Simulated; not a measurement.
# Nd2S4Rb2, PBE: a self-consistent calculation at fixed positions

Program: an electronic-structure code (development build), plane waves with its own PAW datasets. The cell matches entry 4030793 of the Crystallography Open Database, at 0.973 times its volume per atom.

## Input

Lengths are in Å, energies in eV and positions fractional. Keys for the starting density, mixing and convergence are left out.

```yaml
crystal:
  lattice:
    - [0.0, 2.39967699, 15.12573471]
    - [4.15637454, 0.0, 0.0]
    - [0.0, -2.3996869, 7.56286736]
  atoms:
    - { symbol: Nd, position: [0.0, 0.5, 0.5] }
    - { symbol: Nd, position: [0.5, 0.0, 0.5] }
    - { symbol: S, position: [0.2327, 0.0, 0.2327] }
    - { symbol: S, position: [0.7327, 0.5, 0.2327] }
    - { symbol: S, position: [0.2673, 0.5, 0.7673] }
    - { symbol: S, position: [0.7673, 0.0, 0.7673] }
    - { symbol: Rb, position: [0.0, 0.0, 0.0] }
    - { symbol: Rb, position: [0.5, 0.5, 0.0] }
kpoints:
  mp_grid: { grid: [3, 4, 5], shift: [0.5, 0.0, 0.0] }
magnetization:
  spin_polarized: true
scf:
  occupations: { method: fermi_dirac, width: 0.0144 }
hamiltonian:
  pseudopotentials: { kind: paw }
  xc: pbe
basis:
  ecutwfc: 420
```

## Result

- Free energy: -24819.4147 eV per cell, -3102.4268 eV per atom (its zero depends on the PAW datasets)
- Energy extrapolated to zero smearing: -24819.4147 eV per cell
- Valence electrons: 70
- k-points at the start of the run: 24
- Spin: collinear
- Total spin moment of the cell: about 6.0 μB

Electrons near each atom are the smooth valence density's integral over a sphere (radii in Å: Nd 1.40, S 1.32, Rb 1.40). The spheres may overlap, only waves up to 11 Å⁻¹ are summed, and the values aren't ionic charges. The spin moments are the program's own, from other spheres that don't overlap.

| Atom | Electrons | Spin moment, μB |
|---|---|---|
| Nd 1 | 11.50 | 3.04 |
| Nd 2 | 11.50 | 3.04 |
| S 3 | 5.38 | -0.06 |
| S 4 | 5.38 | -0.06 |
| S 5 | 5.38 | -0.06 |
| S 6 | 5.38 | -0.06 |
| Rb 7 | 7.49 | 0.00 |
| Rb 8 | 7.49 | 0.00 |

Long-wave Fourier components of the smooth valence density, as its integral over the cell times exp(-iG·r), in electrons:

| h k l | d, Å | Re | Im |
|---|---|---|---|
| 2 0 1 | 7.563 | -15.7 | 0.00 |
| 4 0 2 | 3.781 | 15.5 | 0.00 |
| 1 1 0 | 3.555 | -4.05 | 0.00 |
| 1 -1 0 | 3.555 | -4.05 | 0.00 |
| 0 0 1 | 3.555 | -4.05 | 0.00 |
| 1 1 1 | 3.431 | 12.0 | 0.00 |
| 1 -1 1 | 3.431 | 12.0 | 0.00 |
| 2 0 0 | 3.431 | 12.0 | 0.00 |
| 2 0 2 | 3.039 | 31.9 | 0.00 |
| 3 1 1 | 3.039 | 31.9 | 0.00 |
| 3 -1 1 | 3.039 | 31.9 | 0.00 |
| 3 1 2 | 2.820 | 0.49 | 0.00 |
| 3 -1 2 | 2.820 | 0.49 | 0.00 |
| 4 0 1 | 2.820 | 0.49 | 0.00 |

This state isn't known to be the ground state. An open f shell has many self-consistent states, and a run often ends in a higher one.
